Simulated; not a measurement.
# Cu2F8Na4, r2SCAN: a self-consistent calculation at fixed positions

Program: an electronic-structure code (development build), plane waves with its own PAW datasets. The cell is strained, with displaced atoms. It was generated, and needn't be a real material.

## Input

Lengths are in Å, energies in eV and positions fractional. Keys for the starting density, mixing and convergence are left out.

```yaml
crystal:
  lattice:
    - [3.234872, -0.035778, 0.048869]
    - [-0.102615, 9.540581, -0.336043]
    - [-0.157545, -0.198407, 5.77947]
  atoms:
    - { symbol: Cu, position: [0.99158, 0.003206, 0.994624] }
    - { symbol: Cu, position: [0.007045, 0.498381, 0.51747] }
    - { symbol: F, position: [0.592738, 0.432309, 0.266449] }
    - { symbol: F, position: [0.447533, 0.951322, 0.22757] }
    - { symbol: F, position: [0.430115, 0.554529, 0.711629] }
    - { symbol: F, position: [0.568927, 0.035295, 0.784709] }
    - { symbol: Na, position: [0.523923, 0.180171, 0.413132] }
    - { symbol: Na, position: [0.516371, 0.681412, 0.066053] }
    - { symbol: Na, position: [0.472957, 0.815078, 0.561283] }
    - { symbol: Na, position: [0.530533, 0.317801, 0.938596] }
    - { symbol: F, position: [0.012981, 0.192173, 0.121573] }
    - { symbol: F, position: [0.00107, 0.694381, 0.368313] }
    - { symbol: F, position: [0.994191, 0.811961, 0.880369] }
    - { symbol: F, position: [0.987486, 0.305011, 0.622288] }
kpoints:
  mp_grid: { grid: [6, 2, 3], shift: [0.0, 0.0, 0.0] }
magnetization:
  spin_polarized: false
scf:
  occupations: { method: fermi_dirac, width: 0.1376 }
  lower_state_search: "off"
hamiltonian:
  pseudopotentials: { kind: paw }
  xc: r2scan
basis:
  ecutwfc: 500
```

## Result

- Free energy: -25705.2707 eV per cell, -1836.0908 eV per atom (its zero depends on the PAW datasets)
- Energy extrapolated to zero smearing: -25705.0644 eV per cell
- Valence electrons: 130
- k-points at the start of the run: 20
- Spin: not polarised

Electrons near each atom are the smooth valence density's integral over a sphere (radii in Å: Cu 1.40, F 0.96, Na 1.40). The spheres may overlap, only waves up to 11 Å⁻¹ are summed, and the values aren't ionic charges.

| Atom | Electrons |
|---|---|
| Cu 1 | 18.96 |
| Cu 2 | 18.76 |
| F 3 | 6.71 |
| F 4 | 6.71 |
| F 5 | 6.76 |
| F 6 | 6.73 |
| Na 7 | 8.36 |
| Na 8 | 8.32 |
| Na 9 | 8.37 |
| Na 10 | 8.37 |
| F 11 | 6.75 |
| F 12 | 6.74 |
| F 13 | 6.74 |
| F 14 | 6.74 |

Long-wave Fourier components of the smooth valence density, as the integral over the cell of the density times exp(-iG·r), in electrons:

| h k l | d, Å | Re | Im |
|---|---|---|---|
| 0 1 0 | 9.522 | 0.83 | -0.50 |
| 0 0 1 | 5.771 | 0.99 | 0.43 |
| 0 1 -1 | 5.094 | 34.8 | 0.63 |
| 0 1 1 | 4.790 | 30.9 | -2.36 |
| 0 2 0 | 4.761 | 14.0 | 1.29 |
| 0 2 -1 | 3.804 | 6.43 | -4.87 |
| 0 2 1 | 3.553 | -5.71 | 3.54 |
| 1 0 0 | 3.234 | 4.80 | 3.45 |
| 0 3 0 | 3.174 | 2.96 | -0.97 |
| 1 -1 0 | 3.084 | -6.17 | 1.19 |
| 1 1 0 | 3.041 | 4.81 | -0.50 |
| 0 0 2 | 2.885 | 24.9 | -1.79 |
| 0 3 -1 | 2.866 | 42.0 | 0.56 |
| 1 0 -1 | 2.838 | -1.46 | 0.44 |

This state isn't known to be the ground state.
